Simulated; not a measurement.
# HgNaCl6, r2SCAN: a self-consistent calculation at fixed positions

Program: an electronic-structure code (development build), plane waves with its own PAW datasets. The cell is a known structure type with other elements put in, at an estimated volume. It was generated, and needn't be a real material.

## Input

Lengths are in Å, energies in eV and positions fractional. Keys for the starting density, mixing and convergence are left out.

```yaml
crystal:
  lattice:
    - [6.601224, 0.0, 0.0]
    - [-3.300612, 5.716832, 0.0]
    - [0.0, -3.811217, 6.100615]
  atoms:
    - { symbol: Hg, position: [0.0, 0.0, 0.0] }
    - { symbol: Na, position: [0.5, 0.0, 0.5] }
    - { symbol: Cl, position: [0.399, 0.214, 0.24] }
    - { symbol: Cl, position: [0.026, 0.425, 0.24] }
    - { symbol: Cl, position: [0.815, 0.841, 0.24] }
    - { symbol: Cl, position: [0.601, 0.786, 0.76] }
    - { symbol: Cl, position: [0.974, 0.575, 0.76] }
    - { symbol: Cl, position: [0.185, 0.159, 0.76] }
kpoints:
  mp_grid: { grid: [4, 4, 3], shift: [0.0, 0.5, 0.5] }
magnetization:
  spin_polarized: false
scf:
  occupations: { method: methfessel_paxton, width: 0.2053 }
  lower_state_search: "off"
hamiltonian:
  pseudopotentials: { kind: paw }
  xc: r2scan
basis:
  ecutwfc: 500
```

## Result

- Free energy: -21821.2639 eV per cell, -2727.6580 eV per atom (its zero depends on the PAW datasets)
- Energy extrapolated to zero smearing: -21821.2576 eV per cell
- Valence electrons: 71
- k-points at the start of the run: 24
- Spin: not polarised

Electrons near each atom are the smooth valence density's integral over a sphere (radii in Å: Hg 1.40, Na 1.40, Cl 1.28). The spheres may overlap, only waves up to 11 Å⁻¹ are summed, and the values aren't ionic charges.

| Atom | Electrons |
|---|---|
| Hg 1 | 18.66 |
| Na 2 | 8.10 |
| Cl 3 | 6.11 |
| Cl 4 | 6.11 |
| Cl 5 | 6.11 |
| Cl 6 | 6.11 |
| Cl 7 | 6.11 |
| Cl 8 | 6.11 |

Long-wave Fourier components of the smooth valence density, as its integral over the cell times exp(-iG·r), in electrons:

| h k l | d, Å | Re | Im |
|---|---|---|---|
| 0 0 1 | 6.101 | 11.7 | 0.00 |
| 0 1 -1 | 5.457 | 15.5 | 0.00 |
| 1 0 0 | 5.457 | 15.5 | 0.00 |
| 1 -1 0 | 5.457 | 15.5 | 0.00 |
| 0 1 0 | 4.848 | 22.4 | 0.00 |
| 1 0 -1 | 4.848 | 22.4 | 0.00 |
| 1 -1 1 | 4.848 | 22.4 | 0.00 |
| 0 1 -2 | 3.572 | 22.4 | 0.00 |
| 1 0 1 | 3.572 | 22.4 | 0.00 |
| 1 -1 -1 | 3.572 | 22.4 | 0.00 |
| 1 1 -1 | 3.301 | 9.72 | 0.00 |
| 1 -2 1 | 3.301 | 9.72 | 0.00 |
| 2 -1 0 | 3.301 | 9.72 | 0.00 |
| 0 1 1 | 3.083 | 1.42 | 0.00 |

This state isn't known to be the ground state.
